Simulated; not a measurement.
# Te6Cd2Ge2, PBE with spin-orbit coupling: a self-consistent calculation at fixed positions

Program: an electronic-structure code (development build), plane waves with its own PAW datasets. The cell is a known structure type with other elements put in, at an estimated volume. It was generated, and needn't be a real material.

## Input

Lengths are in Å, energies in eV and positions fractional. Keys for the starting density, mixing and convergence are left out.

```yaml
crystal:
  lattice:
    - [7.006227, 0.0, 0.0]
    - [-3.503114, 6.067574, 0.0]
    - [-3.503114, 2.022525, 7.01202]
  atoms:
    - { symbol: Te, position: [0.9112, 0.7188, 0.7446] }
    - { symbol: Te, position: [0.2812, 0.4478, 0.7446] }
    - { symbol: Te, position: [0.5522, 0.0888, 0.7446] }
    - { symbol: Te, position: [0.0888, 0.2812, 0.2554] }
    - { symbol: Te, position: [0.7188, 0.5522, 0.2554] }
    - { symbol: Te, position: [0.4478, 0.9112, 0.2554] }
    - { symbol: Cd, position: [0.3302, 0.6698, 0.9906] }
    - { symbol: Cd, position: [0.6698, 0.3302, 0.0094] }
    - { symbol: Ge, position: [0.059, 0.941, 0.177] }
    - { symbol: Ge, position: [0.941, 0.059, 0.823] }
kpoints:
  mp_grid: { grid: [3, 3, 3], shift: [0.0, 0.0, 0.5] }
magnetization:
  noncollinear: true
  spin_orbit: true
scf:
  occupations: { method: fermi_dirac }
hamiltonian:
  pseudopotentials: { kind: paw_fr }
  xc: pbe
basis:
  ecutwfc: 420
```

## Result

- Free energy: -67000.9197 eV per cell, -6700.0920 eV per atom (its zero depends on the PAW datasets)
- Energy extrapolated to zero smearing: -67000.8110 eV per cell
- Valence electrons: 164
- k-points at the start of the run: 6
- Spin: spinor wavefunctions, with every site's spin moment under 0.01 μB

Electrons near each atom are the smooth valence density's integral over a sphere (radii in Å: Te 1.40, Cd 1.40, Ge 1.40). The spheres may overlap, only waves up to 11 Å⁻¹ are summed, and the values aren't ionic charges.

| Atom | Electrons |
|---|---|
| Te 1 | 14.10 |
| Te 2 | 14.10 |
| Te 3 | 14.10 |
| Te 4 | 14.10 |
| Te 5 | 14.10 |
| Te 6 | 14.10 |
| Cd 7 | 18.86 |
| Cd 8 | 18.86 |
| Ge 9 | 12.99 |
| Ge 10 | 12.99 |

Long-wave Fourier components of the smooth valence density, as its integral over the cell times exp(-iG·r), in electrons:

| h k l | d, Å | Re | Im |
|---|---|---|---|
| 0 0 1 | 7.012 | 45.0 | 0.00 |
| 1 0 0 | 5.830 | -2.00 | 0.00 |
| 1 -1 -1 | 5.830 | -2.00 | 0.00 |
| 0 1 0 | 5.830 | -2.00 | 0.00 |
| 1 0 -1 | 5.256 | -3.73 | 0.00 |
| 1 -1 0 | 5.256 | -3.73 | 0.00 |
| 0 1 1 | 5.256 | -3.73 | 0.00 |
| 1 0 1 | 3.974 | -8.28 | 0.00 |
| 1 -1 -2 | 3.974 | -8.28 | 0.00 |
| 0 1 -1 | 3.974 | -8.28 | 0.00 |
| 0 0 2 | 3.506 | -46.5 | 0.00 |
| 2 -1 -1 | 3.503 | 19.6 | 0.00 |
| 1 1 0 | 3.503 | 19.6 | 0.00 |
| 1 -2 -1 | 3.503 | 19.6 | 0.00 |

This state isn't known to be the ground state.
